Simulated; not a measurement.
# BeCl4, PBE: a self-consistent calculation at fixed positions

Program: an electronic-structure code (development build), plane waves with its own PAW datasets. The system is an isolated atom, molecule or cluster in a periodic box.

## Input

Lengths are in Å, energies in eV and positions fractional. Keys for the starting density, mixing and convergence are left out.

```yaml
crystal:
  lattice:
    - [14.951514, 0.0, 0.0]
    - [0.0, 14.770494, 0.0]
    - [0.0, 0.0, 13.769261]
  atoms:
    - { symbol: Be, position: [0.498843094, 0.498810066, 0.49921676] }
    - { symbol: Cl, position: [0.482708138, 0.608602633, 0.580142131] }
    - { symbol: Cl, position: [0.613341327, 0.545466555, 0.449771991] }
    - { symbol: Cl, position: [0.513950219, 0.391397367, 0.419857869] }
    - { symbol: Cl, position: [0.386658673, 0.44990804, 0.54728613] }
kpoints:
  mp_grid: { grid: [1, 1, 1], shift: [0.0, 0.0, 0.0] }
magnetization:
  spin_polarized: false
scf:
  occupations: { method: gaussian, width: 0.0538 }
  lower_state_search: "off"
hamiltonian:
  pseudopotentials: { kind: paw }
  xc: pbe
basis:
  ecutwfc: 420
```

## Result

- Free energy: -4412.4366 eV per cell, -882.4873 eV per atom (its zero depends on the PAW datasets)
- Energy extrapolated to zero smearing: -4412.4366 eV per cell
- Valence electrons: 30
- k-points at the start of the run: 1
- Spin: not polarised

Electrons near each atom are the smooth valence density's integral over a sphere (radii in Å: Be 1.31, Cl 1.28). The spheres may overlap, only waves up to 11 Å⁻¹ are summed, and the values aren't ionic charges.

| Atom | Electrons |
|---|---|
| Be 1 | 3.01 |
| Cl 2 | 6.11 |
| Cl 3 | 6.11 |
| Cl 4 | 6.12 |
| Cl 5 | 6.12 |

Long-wave Fourier components of the smooth valence density, as its integral over the cell times exp(-iG·r), in electrons:

| h k l | d, Å | Re | Im |
|---|---|---|---|
| 1 0 0 | 14.951 | -25.7 | -0.15 |
| 0 1 0 | 14.771 | -25.4 | -0.18 |
| 0 0 1 | 13.769 | -26.6 | -0.12 |
| 1 1 0 | 10.508 | 19.7 | 0.22 |
| 1 -1 0 | 10.508 | 23.2 | -0.07 |
| 1 0 1 | 10.129 | 25.9 | 0.25 |
| 1 0 -1 | 10.129 | 19.4 | 0.06 |
| 0 1 1 | 10.072 | 19.8 | 0.32 |
| 0 1 -1 | 10.072 | 25.4 | 0.05 |
| 1 1 1 | 8.353 | -17.2 | -0.30 |
| 1 1 -1 | 8.353 | -17.5 | -0.16 |
| 1 -1 1 | 8.353 | -26.6 | -0.07 |
| 1 -1 -1 | 8.353 | -14.8 | 0.19 |
| 2 0 0 | 7.476 | 15.6 | 0.28 |

This state isn't known to be the ground state.
